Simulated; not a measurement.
# RbHgN3O6, PBE: a self-consistent calculation at fixed positions

Program: an electronic-structure code (development build), plane waves with its own PAW datasets. The cell is strained, with displaced atoms. It was generated, and needn't be a real material.

## Input

Lengths are in Å, energies in eV and positions fractional. Keys for the starting density, mixing and convergence are left out.

```yaml
crystal:
  lattice:
    - [5.274988, -0.039361, 0.034501]
    - [-0.039361, 5.415139, 0.166544]
    - [0.034501, 0.166544, 5.262127]
  atoms:
    - { symbol: Rb, position: [0.009966, 0.020002, 0.004891] }
    - { symbol: Hg, position: [0.498496, 0.501086, 0.494894] }
    - { symbol: "N", position: [0.994411, 0.491758, 0.501522] }
    - { symbol: "N", position: [0.50324, 0.007286, 0.494343] }
    - { symbol: "N", position: [0.496631, 0.499805, 0.991044] }
    - { symbol: O, position: [0.999486, 0.244382, 0.48644] }
    - { symbol: O, position: [0.000744, 0.766224, 0.502945] }
    - { symbol: O, position: [0.501985, 0.010036, 0.248247] }
    - { symbol: O, position: [0.501885, 0.997457, 0.748681] }
    - { symbol: O, position: [0.240937, 0.50732, 0.003046] }
    - { symbol: O, position: [0.756827, 0.497055, 0.995923] }
kpoints:
  mp_grid: { grid: [4, 4, 4], shift: [0.0, 0.0, 0.5] }
magnetization:
  spin_polarized: false
scf:
  occupations: { method: fermi_dirac }
  lower_state_search: "off"
hamiltonian:
  pseudopotentials: { kind: paw }
  xc: pbe
basis:
  ecutwfc: 420
```

## Result

- Free energy: -21615.2227 eV per cell, -1965.0202 eV per atom (its zero depends on the PAW datasets)
- Energy extrapolated to zero smearing: -21614.9843 eV per cell
- Valence electrons: 80
- k-points at the start of the run: 32
- Spin: not polarised

Electrons near each atom are the smooth valence density's integral over a sphere (radii in Å: Rb 1.40, Hg 1.40, N 1.02, O 0.95). The spheres may overlap, only waves up to 11 Å⁻¹ are summed, and the values aren't ionic charges.

| Atom | Electrons |
|---|---|
| Rb 1 | 7.48 |
| Hg 2 | 18.54 |
| N 3 | 5.06 |
| N 4 | 5.49 |
| N 5 | 5.27 |
| O 6 | 5.66 |
| O 7 | 5.47 |
| O 8 | 5.75 |
| O 9 | 5.66 |
| O 10 | 5.64 |
| O 11 | 5.60 |

Long-wave Fourier components of the smooth valence density, as its integral over the cell times exp(-iG·r), in electrons:

| h k l | d, Å | Re | Im |
|---|---|---|---|
| 0 1 0 | 5.407 | -13.9 | -1.24 |
| 1 0 0 | 5.274 | -13.7 | -0.29 |
| 0 0 1 | 5.254 | -14.4 | -0.90 |
| 0 1 1 | 3.892 | 5.29 | -0.45 |
| 1 -1 0 | 3.805 | 6.58 | 0.43 |
| 1 0 1 | 3.748 | 6.79 | -0.55 |
| 1 1 0 | 3.747 | 7.14 | -0.59 |
| 1 0 -1 | 3.697 | 7.15 | -0.39 |
| 0 1 -1 | 3.656 | 6.71 | -0.18 |
| 1 -1 -1 | 3.133 | -0.69 | 0.48 |
| 1 1 1 | 3.130 | 0.11 | -1.04 |
| 1 -1 1 | 3.033 | -0.12 | -0.13 |
| 1 1 -1 | 2.977 | -0.14 | -0.37 |
| 0 2 0 | 2.703 | 31.1 | -1.08 |

This state isn't known to be the ground state.
